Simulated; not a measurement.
# Pd4Sb4H4, r2SCAN: a self-consistent calculation at fixed positions

Program: an electronic-structure code (development build), plane waves with its own PAW datasets. The cell is a known structure type with other elements put in, at an estimated volume. It was generated, and needn't be a real material.

## Input

Lengths are in Å, energies in eV and positions fractional. Keys for the starting density, mixing and convergence are left out.

```yaml
crystal:
  lattice:
    - [5.64418, 0.0, 0.0]
    - [0.0, 5.64418, 0.0]
    - [0.0, 0.0, 5.64418]
  atoms:
    - { symbol: Pd, position: [0.99618, 0.99618, 0.99618] }
    - { symbol: Pd, position: [0.50382, 0.00382, 0.49618] }
    - { symbol: Pd, position: [0.49618, 0.50382, 0.00382] }
    - { symbol: Pd, position: [0.00382, 0.49618, 0.50382] }
    - { symbol: Sb, position: [0.62342, 0.62342, 0.62342] }
    - { symbol: Sb, position: [0.87658, 0.37658, 0.12342] }
    - { symbol: Sb, position: [0.12342, 0.87658, 0.37658] }
    - { symbol: Sb, position: [0.37658, 0.12342, 0.87658] }
    - { symbol: H, position: [0.38203, 0.38203, 0.38203] }
    - { symbol: H, position: [0.11797, 0.61797, 0.88203] }
    - { symbol: H, position: [0.88203, 0.11797, 0.61797] }
    - { symbol: H, position: [0.61797, 0.88203, 0.11797] }
kpoints:
  mp_grid: { grid: [3, 3, 3], shift: [0.0, 0.0, 0.0] }
magnetization:
  spin_polarized: false
scf:
  occupations: { method: fermi_dirac, width: 0.0957 }
  lower_state_search: "off"
hamiltonian:
  pseudopotentials: { kind: paw }
  xc: r2scan
basis:
  ecutwfc: 500
```

## Result

- Free energy: -53995.2240 eV per cell, -4499.6020 eV per atom (its zero depends on the PAW datasets)
- Energy extrapolated to zero smearing: -53995.1213 eV per cell
- Valence electrons: 136
- k-points at the start of the run: 4
- Spin: not polarised

Electrons near each atom are the smooth valence density's integral over a sphere (radii in Å: Pd 1.40, Sb 1.40, H 0.66). The spheres may overlap, only waves up to 11 Å⁻¹ are summed, and the values aren't ionic charges.

| Atom | Electrons |
|---|---|
| Pd 1 | 17.79 |
| Pd 2 | 17.79 |
| Pd 3 | 17.79 |
| Pd 4 | 17.79 |
| Sb 5 | 13.48 |
| Sb 6 | 13.48 |
| Sb 7 | 13.48 |
| Sb 8 | 13.48 |
| H 9 | 0.55 |
| H 10 | 0.55 |
| H 11 | 0.55 |
| H 12 | 0.55 |

Long-wave Fourier components of the smooth valence density, as its integral over the cell times exp(-iG·r), in electrons:

| h k l | d, Å | Re | Im |
|---|---|---|---|
| 0 1 1 | 3.991 | 0.00 | -18.8 |
| 0 1 -1 | 3.991 | 0.00 | -18.8 |
| 1 0 1 | 3.991 | 0.00 | -18.8 |
| 1 0 -1 | 3.991 | 0.00 | 18.8 |
| 1 1 0 | 3.991 | 0.00 | -18.8 |
| 1 -1 0 | 3.991 | 0.00 | -18.8 |
| 1 1 1 | 3.259 | 34.7 | -12.0 |
| 1 1 -1 | 3.259 | 34.7 | 12.0 |
| 1 -1 1 | 3.259 | 34.7 | 12.0 |
| 1 -1 -1 | 3.259 | 34.7 | -12.0 |
| 0 0 2 | 2.822 | 45.3 | 0.00 |
| 0 2 0 | 2.822 | 45.3 | 0.00 |
| 2 0 0 | 2.822 | 45.3 | 0.00 |
| 0 1 2 | 2.524 | 0.00 | 21.5 |

This state isn't known to be the ground state.
